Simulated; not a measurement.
# NaCrO2, PBE0: a self-consistent calculation at fixed positions

Program: an electronic-structure code (development build), plane waves with its own PAW datasets. The cell is a known structure type with other elements put in, at an estimated volume. It was generated, and needn't be a real material.

## Input

Lengths are in Å, energies in eV and positions fractional. Keys for the starting density, mixing and convergence are left out.

```yaml
crystal:
  lattice:
    - [0.83038353, -2.96110889, 0.0]
    - [0.0, 1.59698238, -2.62818198]
    - [4.86443001, 2.96110889, 0.0]
  atoms:
    - { symbol: Na, position: [0.0, 0.0, 0.0] }
    - { symbol: Cr, position: [0.5, 0.5, 0.5], spin: 3.0 }
    - { symbol: O, position: [0.222, 0.778, 0.666] }
    - { symbol: O, position: [0.778, 0.222, 0.334] }
kpoints:
  mp_grid: { grid: [3, 3, 1], shift: [0, 0, 0] }
magnetization:
  spin_polarized: true
scf:
  occupations: { method: fermi_dirac, width: 0.0324 }
hamiltonian:
  pseudopotentials: { kind: paw }
  xc: pbe0
basis:
  ecutwfc: 420
```

## Result

The hybrid ran on the mesh above. Its free energy and density were then corrected to a 7×7×4 mesh, by adding the change that a PBE run showed between the two meshes.

- Free energy: -6001.4712 eV per cell, -1500.3678 eV per atom (its zero depends on the PAW datasets)
- Valence electrons: 35
- k-points at the start of the run: 4
- Spin: collinear
- Total spin moment of the cell: about 3.0 μB

Electrons near each atom are the smooth valence density's integral over a sphere (radii in Å: Na 1.40, Cr 1.40, O 0.95). The spheres may overlap, only waves up to 11 Å⁻¹ are summed, and the values aren't ionic charges. The spin moments are the program's own, from other spheres that don't overlap.

| Atom | Electrons | Spin moment, μB |
|---|---|---|
| Na 1 | 8.33 | 0.00 |
| Cr 2 | 14.08 | 2.48 |
| O 3 | 5.79 | 0.01 |
| O 4 | 5.79 | 0.01 |

Long-wave Fourier components of the smooth valence density, as its integral over the cell times exp(-iG·r), in electrons:

| h k l | d, Å | Re | Im |
|---|---|---|---|
| 0 0 1 | 5.411 | -9.72 | 0.00 |
| 0 0 2 | 2.705 | 10.7 | 0.00 |
| 0 1 0 | 2.628 | -0.72 | 0.00 |
| 1 -1 -1 | 2.628 | -0.72 | 0.00 |
| 1 0 0 | 2.628 | -0.72 | 0.00 |
| 0 1 1 | 2.531 | 6.88 | 0.00 |
| 1 -1 0 | 2.531 | 6.88 | 0.00 |
| 1 0 -1 | 2.531 | 6.88 | 0.00 |
| 0 1 -1 | 2.227 | 18.5 | 0.00 |
| 1 -1 -2 | 2.227 | 18.5 | 0.00 |
| 1 0 1 | 2.227 | 18.5 | 0.00 |
| 0 1 2 | 2.059 | 3.46 | 0.00 |
| 1 -1 1 | 2.059 | 3.45 | 0.00 |
| 1 0 -2 | 2.059 | 3.46 | 0.00 |

This state isn't known to be the ground state. A hybrid can settle in a wrong state on a partly filled d or f shell, so these values are doubtful.
